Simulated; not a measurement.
# Si, a composed functional: a self-consistent calculation at fixed positions

Program: an electronic-structure code (development build), plane waves with its own PAW datasets. The system is an isolated atom, molecule or cluster in a periodic box.

## Input

Lengths are in Å, energies in eV and positions fractional. Keys for the starting density, mixing and convergence are left out.

```yaml
crystal:
  lattice:
    - [10.686261, 0.0, 0.0]
    - [0.0, 11.189596, 0.0]
    - [0.0, 0.0, 10.004271]
  atoms:
    - { symbol: Si, position: [0.203407, 0.933006, 0.363463] }
kpoints:
  mp_grid: { grid: [1, 1, 1], shift: [0.0, 0.0, 0.0] }
magnetization:
  spin_polarized: false
scf:
  occupations: { method: fermi_dirac, width: 0.1073 }
  lower_state_search: "off"
hamiltonian:
  pseudopotentials: { kind: paw }
  xc: { exchange: slater, correlation: pbe }
basis:
  ecutwfc: 420
```

## Result

- Free energy: -587.8887 eV per cell, -587.8887 eV per atom (its zero depends on the PAW datasets)
- Energy extrapolated to zero smearing: -587.6838 eV per cell
- Valence electrons: 4
- k-points at the start of the run: 1
- Spin: not polarised

Electrons near each atom are the smooth valence density's integral over a sphere (radii in Å: Si 1.40). The spheres may overlap, only waves up to 11 Å⁻¹ are summed, and the values aren't ionic charges.

| Atom | Electrons |
|---|---|
| Si 1 | 2.53 |

Long-wave Fourier components of the smooth valence density, as its integral over the cell times exp(-iG·r), in electrons:

| h k l | d, Å | Re | Im |
|---|---|---|---|
| 0 1 0 | 11.190 | 3.28 | 1.47 |
| 1 0 0 | 10.686 | 1.03 | -3.40 |
| 0 0 1 | 10.004 | -2.29 | -2.65 |
| 1 1 0 | 7.728 | 2.09 | -2.42 |
| 1 -1 0 | 7.728 | -0.41 | -3.17 |
| 0 1 1 | 7.458 | -0.91 | -3.01 |
| 0 1 -1 | 7.458 | -2.85 | 1.33 |
| 1 0 1 | 7.303 | -2.84 | 1.27 |
| 1 0 -1 | 7.303 | 1.67 | 2.63 |
| 1 1 1 | 6.116 | -2.81 | 0.00 |
| 1 1 -1 | 6.116 | 0.40 | 2.78 |
| 1 -1 1 | 6.116 | -1.87 | 2.09 |
| 1 -1 -1 | 6.116 | 2.34 | 1.55 |
| 0 2 0 | 5.595 | 1.75 | 1.96 |

This state isn't known to be the ground state.
